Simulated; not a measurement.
# Pt4Sr2Cd8, PBE: a self-consistent calculation at fixed positions

Program: an electronic-structure code (development build), plane waves with its own PAW datasets. The cell is a known structure type with other elements put in, then strained and with its atoms displaced. It was generated, and needn't be a real material.

## Input

Lengths are in Å, energies in eV and positions fractional. Keys for the starting density, mixing and convergence are left out.

```yaml
crystal:
  lattice:
    - [8.291082, -0.058085, 0.150956]
    - [-0.058085, 8.779947, -0.179751]
    - [0.080463, -0.095811, 4.575946]
  atoms:
    - { symbol: Pt, position: [0.257942, 0.298804, 0.98898] }
    - { symbol: Pt, position: [0.232985, 0.808579, 0.55136] }
    - { symbol: Pt, position: [0.714513, 0.758317, 0.981703] }
    - { symbol: Pt, position: [0.772363, 0.223897, 0.536663] }
    - { symbol: Sr, position: [0.991543, 0.03493, 0.006955] }
    - { symbol: Sr, position: [0.47944, 0.487881, 0.605622] }
    - { symbol: Cd, position: [0.870401, 0.438213, 0.973028] }
    - { symbol: Cd, position: [0.073756, 0.33706, 0.488013] }
    - { symbol: Cd, position: [0.15971, 0.599018, 0.929128] }
    - { symbol: Cd, position: [0.90577, 0.65571, 0.459518] }
    - { symbol: Cd, position: [0.34065, 0.087212, 0.497601] }
    - { symbol: Cd, position: [0.60164, 0.142218, 0.991129] }
    - { symbol: Cd, position: [0.645622, 0.93386, 0.469924] }
    - { symbol: Cd, position: [0.436639, 0.789545, 0.98806] }
kpoints:
  mp_grid: { grid: [2, 2, 4], shift: [0.0, 0.0, 0.5] }
magnetization:
  spin_polarized: false
scf:
  occupations: { method: gaussian, width: 0.1537 }
  lower_state_search: "off"
hamiltonian:
  pseudopotentials: { kind: paw }
  xc: pbe
basis:
  ecutwfc: 420
```

## Result

- Free energy: -123219.6985 eV per cell, -8801.4070 eV per atom (its zero depends on the PAW datasets)
- Energy extrapolated to zero smearing: -123219.6609 eV per cell
- Valence electrons: 252
- k-points at the start of the run: 8
- Spin: not polarised

Electrons near each atom are the smooth valence density's integral over a sphere (radii in Å: Pt 1.40, Sr 1.40, Cd 1.40). The spheres may overlap, only waves up to 11 Å⁻¹ are summed, and the values aren't ionic charges.

| Atom | Electrons |
|---|---|
| Pt 1 | 16.90 |
| Pt 2 | 16.93 |
| Pt 3 | 17.04 |
| Pt 4 | 16.96 |
| Sr 5 | 7.99 |
| Sr 6 | 8.01 |
| Cd 7 | 18.75 |
| Cd 8 | 18.85 |
| Cd 9 | 18.85 |
| Cd 10 | 18.70 |
| Cd 11 | 18.77 |
| Cd 12 | 18.77 |
| Cd 13 | 18.82 |
| Cd 14 | 19.05 |

Long-wave Fourier components of the smooth valence density, as its integral over the cell times exp(-iG·r), in electrons:

| h k l | d, Å | Re | Im |
|---|---|---|---|
| 0 1 0 | 8.774 | 1.13 | 2.04 |
| 1 0 0 | 8.287 | 1.06 | 1.74 |
| 1 -1 0 | 6.062 | -50.4 | 16.9 |
| 1 1 0 | 5.987 | -50.8 | -1.25 |
| 0 0 1 | 4.571 | 1.38 | 17.8 |
| 0 2 0 | 4.387 | -33.4 | -2.50 |
| 2 0 0 | 4.143 | -27.7 | -2.69 |
| 0 1 -1 | 4.124 | -21.2 | 18.3 |
| 1 0 1 | 4.064 | -4.85 | 0.13 |
| 0 1 1 | 3.987 | -23.9 | -0.65 |
| 1 0 -1 | 3.944 | -22.2 | 4.58 |
| 1 -2 0 | 3.897 | -0.39 | 2.22 |
| 1 2 0 | 3.857 | 9.04 | 6.25 |
| 2 -1 0 | 3.765 | -5.02 | -16.2 |

This state isn't known to be the ground state.
